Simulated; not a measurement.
# F6NaBiCs2, a composed functional: a self-consistent calculation at fixed positions

Program: an electronic-structure code (development build), plane waves with its own PAW datasets. The cell is strained, with displaced atoms. It was generated, and needn't be a real material.

## Input

Lengths are in Å, energies in eV and positions fractional. Keys for the starting density, mixing and convergence are left out.

```yaml
crystal:
  lattice:
    - [-0.076474, 4.426633, 4.657597]
    - [4.183571, 0.147209, 4.433914]
    - [4.458544, 4.477923, -0.127764]
  atoms:
    - { symbol: F, position: [0.767208, 0.233736, 0.237636] }
    - { symbol: F, position: [0.228626, 0.758656, 0.257517] }
    - { symbol: F, position: [0.244387, 0.77383, 0.758035] }
    - { symbol: F, position: [0.751517, 0.225023, 0.769462] }
    - { symbol: F, position: [0.244561, 0.227126, 0.766455] }
    - { symbol: F, position: [0.774646, 0.753648, 0.239696] }
    - { symbol: Na, position: [0.503084, 0.508975, 0.491836] }
    - { symbol: Bi, position: [0.005145, 0.996401, 0.005682] }
    - { symbol: Cs, position: [0.255399, 0.256689, 0.244849] }
    - { symbol: Cs, position: [0.773666, 0.745816, 0.730898] }
kpoints:
  mp_grid: { grid: [4, 4, 4], shift: [0.0, 0.5, 0.0] }
magnetization:
  spin_polarized: false
scf:
  occupations: { method: fermi_dirac, width: 0.026 }
  lower_state_search: "off"
hamiltonian:
  pseudopotentials: { kind: paw }
  xc:
    exchange: { pbe: { weight: 1.0, kappa: 0.671, mu: 0.2651 } }
    correlation: lyp
basis:
  ecutwfc: 420
```

## Result

- Free energy: -30233.0651 eV per cell, -3023.3065 eV per atom (its zero depends on the PAW datasets)
- Energy extrapolated to zero smearing: -30233.0651 eV per cell
- Valence electrons: 84
- k-points at the start of the run: 32
- Spin: not polarised

Electrons near each atom are the smooth valence density's integral over a sphere (radii in Å: F 0.96, Na 1.40, Bi 1.40, Cs 1.40). The spheres may overlap, only waves up to 11 Å⁻¹ are summed, and the values aren't ionic charges.

| Atom | Electrons |
|---|---|
| F 1 | 6.76 |
| F 2 | 6.75 |
| F 3 | 6.75 |
| F 4 | 6.73 |
| F 5 | 6.72 |
| F 6 | 6.72 |
| Na 7 | 8.40 |
| Bi 8 | 13.09 |
| Cs 9 | 6.71 |
| Cs 10 | 6.71 |

Long-wave Fourier components of the smooth valence density, as its integral over the cell times exp(-iG·r), in electrons:

| h k l | d, Å | Re | Im |
|---|---|---|---|
| 0 0 1 | 5.306 | 5.60 | -0.87 |
| 1 0 0 | 5.214 | 7.42 | -0.31 |
| 1 1 1 | 5.111 | 6.60 | -0.40 |
| 0 1 0 | 4.883 | 7.09 | 0.77 |
| 1 1 0 | 4.598 | 20.6 | 1.07 |
| 1 0 1 | 4.374 | 20.5 | -1.33 |
| 0 1 1 | 4.346 | 20.7 | -0.65 |
| 1 0 -1 | 3.291 | 11.0 | 1.11 |
| 2 1 1 | 3.208 | 10.7 | -2.82 |
| 1 1 2 | 3.158 | 10.5 | 0.44 |
| 0 1 -1 | 3.132 | 10.5 | -3.64 |
| 1 2 1 | 3.041 | 10.1 | 0.29 |
| 1 -1 0 | 3.014 | 9.79 | -2.01 |
| 2 1 0 | 2.815 | -1.77 | 0.61 |

This state isn't known to be the ground state.
